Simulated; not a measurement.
# F3Mo, PBEsol with spin-orbit coupling: a self-consistent calculation at fixed positions

Program: an electronic-structure code (development build), plane waves with its own PAW datasets. The cell is a crystal's, with a point defect. It was generated, and needn't be a real material.

## Input

Lengths are in Å, energies in eV and positions fractional. Keys for the starting density, mixing and convergence are left out.

```yaml
crystal:
  lattice:
    - [3.83588, -0.004504, -0.035204]
    - [-0.004504, 3.8213, -0.02219]
    - [-0.035204, -0.02219, 3.813614]
  atoms:
    - { symbol: F, position: [0.49816, 0.98069, 0.994379] }
    - { symbol: Mo, position: [0.998163, 0.503856, 0.999561], spin: 2, spin_axis: [-0.00923, -0.00582, 0.99994] }
    - { symbol: F, position: [0.993918, 0.005068, 0.506355] }
    - { symbol: F, position: [0.006919, 0.995635, 0.992777] }
kpoints:
  mp_grid: { grid: [5, 5, 5], shift: [0.0, 0.0, 0.0] }
magnetization:
  noncollinear: true
  spin_orbit: true
scf:
  occupations: { method: fermi_dirac }
hamiltonian:
  pseudopotentials: { kind: paw_fr }
  xc: pbesol
basis:
  ecutwfc: 420
```

## Result

- Free energy: -7291.1451 eV per cell, -1822.7863 eV per atom (its zero depends on the PAW datasets)
- Energy extrapolated to zero smearing: -7291.0913 eV per cell
- Valence electrons: 35
- k-points at the start of the run: 125
- Spin: spinor wavefunctions
- Total spin moment of the cell: about (2.9, 0.0, 1.2) μB

Electrons near each atom are the smooth valence density's integral over a sphere (radii in Å: F 0.96, Mo 1.40). The spheres may overlap, only waves up to 11 Å⁻¹ are summed, and the values aren't ionic charges. The spin moments are the program's own, under a smooth weight round each atom that overlaps its neighbours', so an atom can show some of a neighbour's spin and they needn't add up to the total.

| Atom | Electrons | Spin moment (x, y, z), μB |
|---|---|---|
| F 1 | 6.64 | 0.04, 0.00, 0.02 |
| Mo 2 | 12.42 | 2.07, -0.02, 0.88 |
| F 3 | 6.64 | 0.04, -0.01, 0.01 |
| F 4 | 6.85 | 0.18, -0.01, 0.08 |

Long-wave Fourier components of the smooth valence density, as the integral over the cell of the density times exp(-iG·r), in electrons:

| h k l | d, Å | Re | Im |
|---|---|---|---|
| 1 0 0 | 3.835 | 15.1 | 0.02 |
| 0 1 0 | 3.821 | 8.90 | 0.94 |
| 0 0 1 | 3.813 | 15.1 | 0.74 |
| 1 0 -1 | 2.729 | 1.67 | -0.66 |
| 0 1 -1 | 2.715 | -1.91 | 0.53 |
| 1 -1 0 | 2.710 | -1.89 | 0.34 |
| 1 1 0 | 2.704 | -1.84 | -0.65 |
| 0 1 1 | 2.683 | -1.91 | 1.68 |
| 1 0 1 | 2.679 | 1.60 | -0.13 |
| 1 1 -1 | 2.228 | -9.76 | -0.81 |
| 1 -1 -1 | 2.214 | -9.66 | -0.52 |
| 1 -1 1 | 2.204 | -9.62 | -0.12 |
| 1 1 1 | 2.184 | -9.47 | -0.40 |
| 2 0 0 | 1.918 | 15.4 | 0.14 |

This state isn't known to be the ground state.
